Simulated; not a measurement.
# Sm2N2, r2SCAN: a self-consistent calculation at fixed positions

Program: an electronic-structure code (development build), plane waves with its own PAW datasets. The cell is a known structure type with other elements put in, at an estimated volume. It was generated, and needn't be a real material.

## Input

Lengths are in Å, energies in eV and positions fractional. Keys for the starting density, mixing and convergence are left out.

```yaml
crystal:
  lattice:
    - [4.87421174, 2.43710587, 2.43710587]
    - [2.43710587, 4.87421174, 2.43710587]
    - [2.43710587, 2.43710587, 4.87421174]
  atoms:
    - { symbol: Sm, position: [0.0, 0.0, 0.0], spin: 5.0 }
    - { symbol: Sm, position: [0.5, 0.5, 0.5], spin: 5.0 }
    - { symbol: "N", position: [0.25, 0.25, 0.25] }
    - { symbol: "N", position: [0.75, 0.75, 0.75] }
kpoints:
  mp_grid: { grid: [6, 6, 6], shift: [0.5, 0.5, 0.5] }
magnetization:
  spin_polarized: true
scf:
  occupations: { method: fermi_dirac }
hamiltonian:
  pseudopotentials: { kind: paw }
  xc: r2scan
basis:
  ecutwfc: 500
```

## Result

- Free energy: -17291.3701 eV per cell, -4322.8425 eV per atom (its zero depends on the PAW datasets)
- Energy extrapolated to zero smearing: -17291.3591 eV per cell
- Valence electrons: 42
- k-points at the start of the run: 108 (the crystal's symmetry wasn't imposed)
- Spin: collinear
- Total spin moment of the cell: about 10.0 μB

Electrons near each atom are the smooth valence density's integral over a sphere (radii in Å: Sm 1.40, N 1.02). The spheres may overlap, only waves up to 11 Å⁻¹ are summed, and the values aren't ionic charges. The spin moments are the program's own, from other spheres that don't overlap.

| Atom | Electrons | Spin moment, μB |
|---|---|---|
| Sm 1 | 13.88 | 4.97 |
| Sm 2 | 13.88 | 4.97 |
| N 3 | 4.92 | -0.22 |
| N 4 | 4.92 | -0.22 |

Long-wave Fourier components of the smooth valence density, as its integral over the cell times exp(-iG·r), in electrons:

| h k l | d, Å | Re | Im |
|---|---|---|---|
| 0 1 1 | 2.814 | 9.54 | 0.00 |
| 1 0 1 | 2.814 | 9.54 | 0.00 |
| 1 1 0 | 2.814 | 9.54 | 0.00 |
| 2 2 2 | 2.814 | 9.55 | 0.00 |
| 1 1 2 | 2.437 | 19.5 | 0.00 |
| 1 2 1 | 2.437 | 19.5 | 0.00 |
| 2 1 1 | 2.437 | 19.5 | 0.00 |
| 2 2 3 | 1.876 | 0.02 | 0.00 |
| 2 3 2 | 1.876 | -0.02 | 0.00 |
| 0 1 -1 | 1.723 | 10.3 | 0.00 |
| 1 0 -1 | 1.723 | 10.3 | 0.00 |
| 1 -1 0 | 1.723 | 10.3 | 0.00 |
| 2 3 3 | 1.723 | 10.3 | 0.00 |
| 3 2 3 | 1.723 | 10.3 | 0.00 |

This state isn't known to be the ground state. An open f shell has many self-consistent states, and a run often ends in a higher one.
